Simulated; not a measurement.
# Te2Mn2O2, r2SCAN with spin-orbit coupling: a self-consistent calculation at fixed positions

Program: an electronic-structure code (development build), plane waves with its own PAW datasets. The cell is a known structure type with other elements put in, at an estimated volume. It was generated, and needn't be a real material.

## Input

Lengths are in Å, energies in eV and positions fractional. Keys for the starting density, mixing and convergence are left out.

```yaml
crystal:
  lattice:
    - [3.71552, 0.0, 0.0]
    - [0.0, 3.71552, 0.0]
    - [0.0, 0.0, 6.946689]
  atoms:
    - { symbol: Te, position: [0.0, 0.5, 0.635] }
    - { symbol: Te, position: [0.5, 0.0, 0.365] }
    - { symbol: Mn, position: [0.0, 0.5, 0.17] }
    - { symbol: Mn, position: [0.5, 0.0, 0.83] }
    - { symbol: O, position: [0.0, 0.0, 0.0] }
    - { symbol: O, position: [0.5, 0.5, 0.0] }
kpoints:
  mp_grid: { grid: [5, 5, 3], shift: [0.0, 0.0, 0.0] }
magnetization:
  noncollinear: true
  spin_orbit: true
scf:
  occupations: { method: fermi_dirac }
hamiltonian:
  pseudopotentials: { kind: paw_fr }
  xc: r2scan
total_charge: -2
basis:
  ecutwfc: 500
```

## Result

- Free energy: -22878.0931 eV per cell, -3813.0155 eV per atom (its zero depends on the PAW datasets)
- Energy extrapolated to zero smearing: -22877.9412 eV per cell
- Valence electrons: 76
- k-points at the start of the run: 12
- Spin: spinor wavefunctions, with every site's spin moment under 0.01 μB

Electrons near each atom are the smooth valence density's integral over a sphere (radii in Å: Te 1.40, Mn 1.40, O 0.95). The spheres may overlap, only waves up to 11 Å⁻¹ are summed, and the values aren't ionic charges.

| Atom | Electrons |
|---|---|
| Te 1 | 14.38 |
| Te 2 | 14.38 |
| Mn 3 | 14.44 |
| Mn 4 | 14.44 |
| O 5 | 5.64 |
| O 6 | 5.64 |

Long-wave Fourier components of the smooth valence density, as its integral over the cell times exp(-iG·r), in electrons:

| h k l | d, Å | Re | Im |
|---|---|---|---|
| 0 0 1 | 6.947 | 5.93 | 0.00 |
| 0 0 2 | 3.473 | -5.06 | 0.00 |
| 0 1 1 | 3.276 | 0.00 | 4.01 |
| 0 1 -1 | 3.276 | 0.00 | -4.01 |
| 1 0 1 | 3.276 | 0.00 | -4.01 |
| 1 0 -1 | 3.276 | 0.00 | 4.01 |
| 1 1 0 | 2.627 | -27.6 | 0.00 |
| 1 -1 0 | 2.627 | -27.6 | 0.00 |
| 0 1 2 | 2.537 | 0.00 | 31.5 |
| 0 1 -2 | 2.537 | 0.00 | -31.5 |
| 1 0 2 | 2.537 | 0.00 | -31.5 |
| 1 0 -2 | 2.537 | 0.00 | 31.5 |
| 1 1 1 | 2.457 | 9.19 | 0.00 |
| 1 1 -1 | 2.457 | 9.19 | 0.00 |

A later search on this cell and these settings reached a state 866 meV per atom lower, so the state above isn't the ground state.
